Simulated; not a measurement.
# YbP2Ni2, a composed functional: a self-consistent calculation at fixed positions

Program: an electronic-structure code (development build), plane waves with its own PAW datasets. The cell is strained, with displaced atoms. It was generated, and needn't be a real material.

## Input

Lengths are in Å, energies in eV and positions fractional. Keys for the starting density, mixing and convergence are left out.

```yaml
crystal:
  lattice:
    - [-0.001535, 3.798274, -0.004413]
    - [3.804472, -0.001535, 0.008318]
    - [1.891352, 1.903737, -4.614298]
  atoms:
    - { symbol: Yb, position: [0.005078, 0.012419, 0.007188] }
    - { symbol: P, position: [0.377079, 0.346331, 0.235705] }
    - { symbol: P, position: [0.577162, 0.64674, 0.736401] }
    - { symbol: Ni, position: [0.716582, 0.221342, 0.494048] }
    - { symbol: Ni, position: [0.241306, 0.75368, 0.472164] }
kpoints:
  mp_grid: { grid: [3, 3, 3], shift: [0, 0, 0] }
magnetization:
  spin_polarized: false
scf:
  occupations: { method: fermi_dirac }
hamiltonian:
  pseudopotentials: { kind: paw }
  xc: { preset: r2scan0, exx: 0.341 }
basis:
  ecutwfc: 500
```

## Result

The hybrid ran on the mesh above. Its free energy and density were then corrected to a 5×5×4 mesh, by adding the change that an r2SCAN run showed between the two meshes.

- Free energy: -27002.6415 eV per cell, -5400.5283 eV per atom (its zero depends on the PAW datasets)
- Valence electrons: 70
- k-points at the start of the run: 14
- Spin: not polarised

Electrons near each atom are the smooth valence density's integral over a sphere (radii in Å: Yb 1.40, P 1.39, Ni 1.38). The spheres may overlap, only waves up to 11 Å⁻¹ are summed, and the values aren't ionic charges.

| Atom | Electrons |
|---|---|
| Yb 1 | 22.36 |
| P 2 | 5.30 |
| P 3 | 5.27 |
| Ni 4 | 18.52 |
| Ni 5 | 18.50 |

Long-wave Fourier components of the smooth valence density, as its integral over the cell times exp(-iG·r), in electrons:

| h k l | d, Å | Re | Im |
|---|---|---|---|
| 0 0 1 | 4.616 | -11.5 | -4.28 |
| 0 1 0 | 3.523 | 18.2 | -1.25 |
| 1 0 1 | 3.515 | 15.5 | -1.99 |
| 0 1 1 | 3.512 | 13.1 | -2.84 |
| 1 0 0 | 3.510 | 12.0 | -1.45 |
| 1 -1 0 | 2.689 | -8.02 | -0.37 |
| 1 1 1 | 2.687 | -6.72 | -9.80 |
| 0 1 -1 | 2.398 | 11.5 | -0.45 |
| 1 0 2 | 2.394 | 16.8 | -0.77 |
| 1 0 -1 | 2.388 | 18.7 | 0.33 |
| 0 1 2 | 2.388 | 14.1 | -2.42 |
| 1 -1 1 | 2.328 | 36.7 | 3.66 |
| 1 1 0 | 2.324 | 36.5 | 3.38 |
| 1 1 2 | 2.321 | 35.1 | 6.99 |

This state isn't known to be the ground state.
